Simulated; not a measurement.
# Pd2Te4, PBE: a self-consistent calculation at fixed positions

Program: an electronic-structure code (development build), plane waves with its own PAW datasets. The cell is a known structure type with other elements put in, at an estimated volume. It was generated, and needn't be a real material.

## Input

Lengths are in Å, energies in eV and positions fractional. Keys for the starting density, mixing and convergence are left out.

```yaml
crystal:
  lattice:
    - [6.418217, 0.0, 0.0]
    - [0.0, 6.418217, 0.0]
    - [0.0, 0.0, 4.38889]
  atoms:
    - { symbol: Pd, position: [0.0, 0.0, 0.0] }
    - { symbol: Pd, position: [0.5, 0.5, 0.5] }
    - { symbol: Te, position: [0.31, 0.31, 0.0] }
    - { symbol: Te, position: [0.19, 0.81, 0.5] }
    - { symbol: Te, position: [0.69, 0.69, 0.0] }
    - { symbol: Te, position: [0.81, 0.19, 0.5] }
kpoints:
  mp_grid: { grid: [3, 3, 4], shift: [0.5, 0.5, 0.0] }
magnetization:
  spin_polarized: false
scf:
  occupations: { method: fermi_dirac, width: 0.0247 }
  lower_state_search: "off"
hamiltonian:
  pseudopotentials: { kind: paw }
  xc: pbe
basis:
  ecutwfc: 420
```

## Result

- Free energy: -41865.8282 eV per cell, -6977.6380 eV per atom (its zero depends on the PAW datasets)
- Energy extrapolated to zero smearing: -41865.8231 eV per cell
- Valence electrons: 100
- k-points at the start of the run: 9
- Spin: not polarised

Electrons near each atom are the smooth valence density's integral over a sphere (radii in Å: Pd 1.40, Te 1.40). The spheres may overlap, only waves up to 11 Å⁻¹ are summed, and the values aren't ionic charges.

| Atom | Electrons |
|---|---|
| Pd 1 | 17.22 |
| Pd 2 | 17.22 |
| Te 3 | 13.94 |
| Te 4 | 13.94 |
| Te 5 | 13.94 |
| Te 6 | 13.94 |

Long-wave Fourier components of the smooth valence density, as the integral over the cell of the density times exp(-iG·r), in electrons:

| h k l | d, Å | Re | Im |
|---|---|---|---|
| 1 1 0 | 4.538 | 35.8 | 0.00 |
| 1 -1 0 | 4.538 | 35.8 | 0.00 |
| 0 1 1 | 3.623 | 10.5 | 0.00 |
| 0 1 -1 | 3.623 | 10.5 | 0.00 |
| 1 0 1 | 3.623 | 10.5 | 0.00 |
| 1 0 -1 | 3.623 | 10.5 | 0.00 |
| 0 2 0 | 3.209 | -4.23 | 0.00 |
| 2 0 0 | 3.209 | -4.23 | 0.00 |
| 1 1 1 | 3.155 | -33.6 | 0.00 |
| 1 1 -1 | 3.155 | -33.6 | 0.00 |
| 1 -1 1 | 3.155 | 33.6 | 0.00 |
| 1 -1 -1 | 3.155 | 33.6 | 0.00 |
| 1 2 0 | 2.870 | 22.9 | 0.00 |
| 1 -2 0 | 2.870 | -22.9 | 0.00 |

This state isn't known to be the ground state.
